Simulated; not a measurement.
# CdO2, BLYP: a self-consistent calculation at fixed positions

Program: an electronic-structure code (development build), plane waves with its own PAW datasets. The cell is a known structure type with other elements put in, then strained and with its atoms displaced. It was generated, and needn't be a real material.

## Input

Lengths are in Å, energies in eV and positions fractional. Keys for the starting density, mixing and convergence are left out.

```yaml
crystal:
  lattice:
    - [-0.005565, 2.672712, 2.663617]
    - [2.631789, 0.029263, 2.628789]
    - [2.622862, 2.628957, 0.03819]
  atoms:
    - { symbol: Cd, position: [0.002497, 0.981769, 0.009297] }
    - { symbol: O, position: [0.270975, 0.272283, 0.218689] }
    - { symbol: O, position: [0.789437, 0.723908, 0.756119] }
kpoints:
  mp_grid: { grid: [6, 6, 6], shift: [0.5, 0.5, 0.5] }
magnetization:
  spin_polarized: false
scf:
  occupations: { method: fermi_dirac, width: 0.0198 }
  lower_state_search: "off"
hamiltonian:
  pseudopotentials: { kind: paw }
  xc: blyp
basis:
  ecutwfc: 420
```

## Result

- Free energy: -9403.5924 eV per cell, -3134.5308 eV per atom (its zero depends on the PAW datasets)
- Energy extrapolated to zero smearing: -9403.5879 eV per cell
- Valence electrons: 32
- k-points at the start of the run: 108
- Spin: not polarised

Electrons near each atom are the smooth valence density's integral over a sphere (radii in Å: Cd 1.40, O 0.95). The spheres may overlap, only waves up to 11 Å⁻¹ are summed, and the values aren't ionic charges.

| Atom | Electrons |
|---|---|
| Cd 1 | 18.84 |
| O 2 | 5.45 |
| O 3 | 5.45 |

Long-wave Fourier components of the smooth valence density, as its integral over the cell times exp(-iG·r), in electrons:

| h k l | d, Å | Re | Im |
|---|---|---|---|
| 1 0 0 | 3.070 | 14.1 | -0.33 |
| 1 1 1 | 3.062 | 13.4 | 0.56 |
| 0 1 0 | 3.017 | 12.1 | 1.51 |
| 0 0 1 | 3.003 | 14.4 | -0.69 |
| 1 0 1 | 2.635 | 4.35 | -0.03 |
| 0 1 1 | 2.630 | 4.24 | -0.04 |
| 1 1 0 | 2.626 | 4.31 | 2.62 |
| 2 1 1 | 1.887 | 13.8 | -1.32 |
| 1 -1 0 | 1.867 | 13.6 | -2.15 |
| 1 2 1 | 1.860 | 13.6 | 0.86 |
| 1 0 -1 | 1.857 | 13.5 | -1.03 |
| 1 1 2 | 1.857 | 13.7 | -0.26 |
| 0 1 -1 | 1.835 | 13.2 | 1.10 |
| 2 0 1 | 1.603 | 5.75 | -0.30 |

This state isn't known to be the ground state.
